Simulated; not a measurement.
# S2TlNi2, PBE: a self-consistent calculation at fixed positions

Program: an electronic-structure code (development build), plane waves with its own PAW datasets. The cell is a known structure type with other elements put in, then strained and with its atoms displaced. It was generated, and needn't be a real material.

## Input

Lengths are in Å, energies in eV and positions fractional. Keys for the starting density, mixing and convergence are left out.

```yaml
crystal:
  lattice:
    - [-0.02175, 3.87683, -0.012872]
    - [3.683585, -0.02175, 0.0124]
    - [1.809445, 1.949829, -6.416402]
  atoms:
    - { symbol: S, position: [0.41219, 0.321863, 0.27259] }
    - { symbol: S, position: [0.734814, 0.572452, 0.713202] }
    - { symbol: Tl, position: [0.002324, 0.977431, 0.977896] }
    - { symbol: Ni, position: [0.707821, 0.262051, 0.48931], spin: 2, spin_axis: [0.2605, 0.28071, -0.92376] }
    - { symbol: Ni, position: [0.224879, 0.786778, 0.526229], spin: -2, spin_axis: [0.2605, 0.28071, -0.92376] }
kpoints:
  mp_grid: { grid: [5, 5, 3], shift: [0.5, 0.0, 0.5] }
magnetization:
  noncollinear: true
  spin_orbit: false
scf:
  occupations: { method: gaussian, width: 0.1614 }
hamiltonian:
  pseudopotentials: { kind: paw }
  xc: pbe
basis:
  ecutwfc: 420
```

## Result

- Free energy: -24928.1759 eV per cell, -4985.6352 eV per atom (its zero depends on the PAW datasets)
- Energy extrapolated to zero smearing: -24928.1399 eV per cell
- Valence electrons: 61
- k-points at the start of the run: 38
- Spin: spinor wavefunctions
- Total spin moment of the cell: about (0.4, 0.4, -1.4) μB

Electrons near each atom are the smooth valence density's integral over a sphere (radii in Å: S 1.32, Tl 1.40, Ni 1.38). The spheres may overlap, only waves up to 11 Å⁻¹ are summed, and the values aren't ionic charges. The spin moments are the program's own, under a smooth weight round each atom that overlaps its neighbours', so an atom can show some of a neighbour's spin and they needn't add up to the total.

| Atom | Electrons | Spin moment (x, y, z), μB |
|---|---|---|
| S 1 | 5.41 | 0.03, 0.04, -0.12 |
| S 2 | 5.62 | 0.04, 0.04, -0.13 |
| Tl 3 | 11.18 | 0.00, 0.00, -0.01 |
| Ni 4 | 17.85 | 0.15, 0.16, -0.53 |
| Ni 5 | 17.96 | 0.14, 0.15, -0.50 |

Long-wave Fourier components of the smooth valence density, as its integral over the cell times exp(-iG·r), in electrons:

| h k l | d, Å | Re | Im |
|---|---|---|---|
| 0 0 1 | 6.416 | -24.2 | 3.05 |
| 1 0 1 | 3.718 | 8.55 | 3.93 |
| 1 0 0 | 3.704 | 3.50 | 1.15 |
| 0 1 0 | 3.547 | 5.81 | -0.72 |
| 0 1 1 | 3.534 | -1.22 | 1.99 |
| 0 0 2 | 3.208 | 28.8 | -1.14 |
| 1 0 2 | 2.882 | 2.49 | -0.59 |
| 1 0 -1 | 2.863 | 8.71 | -3.59 |
| 0 1 -1 | 2.800 | 11.0 | 1.00 |
| 0 1 2 | 2.782 | 17.3 | 2.26 |
| 1 -1 0 | 2.686 | -15.1 | -13.1 |
| 1 1 1 | 2.655 | -14.8 | 0.95 |
| 1 -1 1 | 2.486 | 28.8 | 7.47 |
| 1 -1 -1 | 2.469 | 26.4 | 9.24 |

This state isn't known to be the ground state.
